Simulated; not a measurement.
# Sr2Sn4Ag4, PBE with spin-orbit coupling: a self-consistent calculation at fixed positions

Program: an electronic-structure code (development build), plane waves with its own PAW datasets. The cell is strained, with displaced atoms. It was generated, and needn't be a real material.

## Input

Lengths are in Å, energies in eV and positions fractional. Keys for the starting density, mixing and convergence are left out.

```yaml
crystal:
  lattice:
    - [-2.404268, 2.367372, 6.040921]
    - [4.710335, -0.014802, -0.033203]
    - [-0.029605, 9.472457, -0.012968]
  atoms:
    - { symbol: Sr, position: [0.00547, 0.004116, 0.999834] }
    - { symbol: Sr, position: [0.001465, 0.99764, 0.497392] }
    - { symbol: Sn, position: [0.760175, 0.376489, 0.305014] }
    - { symbol: Sn, position: [0.759464, 0.383833, 0.811191] }
    - { symbol: Sn, position: [0.240785, 0.61986, 0.188864] }
    - { symbol: Sn, position: [0.250857, 0.621397, 0.691568] }
    - { symbol: Ag, position: [0.504871, 0.250457, 0.624455] }
    - { symbol: Ag, position: [0.505361, 0.256572, 0.126937] }
    - { symbol: Ag, position: [0.506211, 0.748353, 0.876386] }
    - { symbol: Ag, position: [0.486836, 0.748605, 0.375057] }
kpoints:
  mp_grid: { grid: [3, 4, 2], shift: [0.5, 0.0, 0.5] }
magnetization:
  noncollinear: true
  spin_orbit: true
scf:
  occupations: { method: methfessel_paxton, width: 0.0396 }
hamiltonian:
  pseudopotentials: { kind: paw_fr }
  xc: pbe
basis:
  ecutwfc: 420
```

## Result

- Free energy: -61570.2372 eV per cell, -6157.0237 eV per atom (its zero depends on the PAW datasets)
- Energy extrapolated to zero smearing: -61570.2370 eV per cell
- Valence electrons: 152
- k-points at the start of the run: 12
- Spin: spinor wavefunctions, with every site's spin moment under 0.01 μB

Electrons near each atom are the smooth valence density's integral over a sphere (radii in Å: Sr 1.40, Sn 1.40, Ag 1.40). The spheres may overlap, only waves up to 11 Å⁻¹ are summed, and the values aren't ionic charges.

| Atom | Electrons |
|---|---|
| Sr 1 | 7.97 |
| Sr 2 | 7.97 |
| Sn 3 | 12.28 |
| Sn 4 | 12.28 |
| Sn 5 | 12.30 |
| Sn 6 | 12.28 |
| Ag 7 | 18.05 |
| Ag 8 | 18.06 |
| Ag 9 | 18.06 |
| Ag 10 | 18.05 |

Long-wave Fourier components of the smooth valence density, as its integral over the cell times exp(-iG·r), in electrons:

| h k l | d, Å | Re | Im |
|---|---|---|---|
| 0 0 1 | 8.825 | 0.58 | -0.54 |
| 1 0 1 | 6.120 | -0.81 | 0.93 |
| 1 0 0 | 6.027 | -50.2 | -0.02 |
| 0 0 2 | 4.412 | -18.2 | -0.11 |
| 1 -1 0 | 4.408 | -18.0 | 0.19 |
| 1 0 2 | 4.404 | -15.2 | 0.20 |
| 0 1 0 | 4.366 | -18.7 | 0.02 |
| 1 0 -1 | 4.302 | 1.37 | 1.95 |
| 1 -1 1 | 4.172 | 1.06 | 1.55 |
| 0 1 1 | 4.135 | -1.54 | 0.10 |
| 1 -1 -1 | 3.748 | 1.49 | -1.56 |
| 0 1 -1 | 3.724 | -0.34 | -0.15 |
| 1 -1 2 | 3.350 | -8.49 | 0.27 |
| 0 1 2 | 3.329 | -8.52 | 1.23 |

This state isn't known to be the ground state.
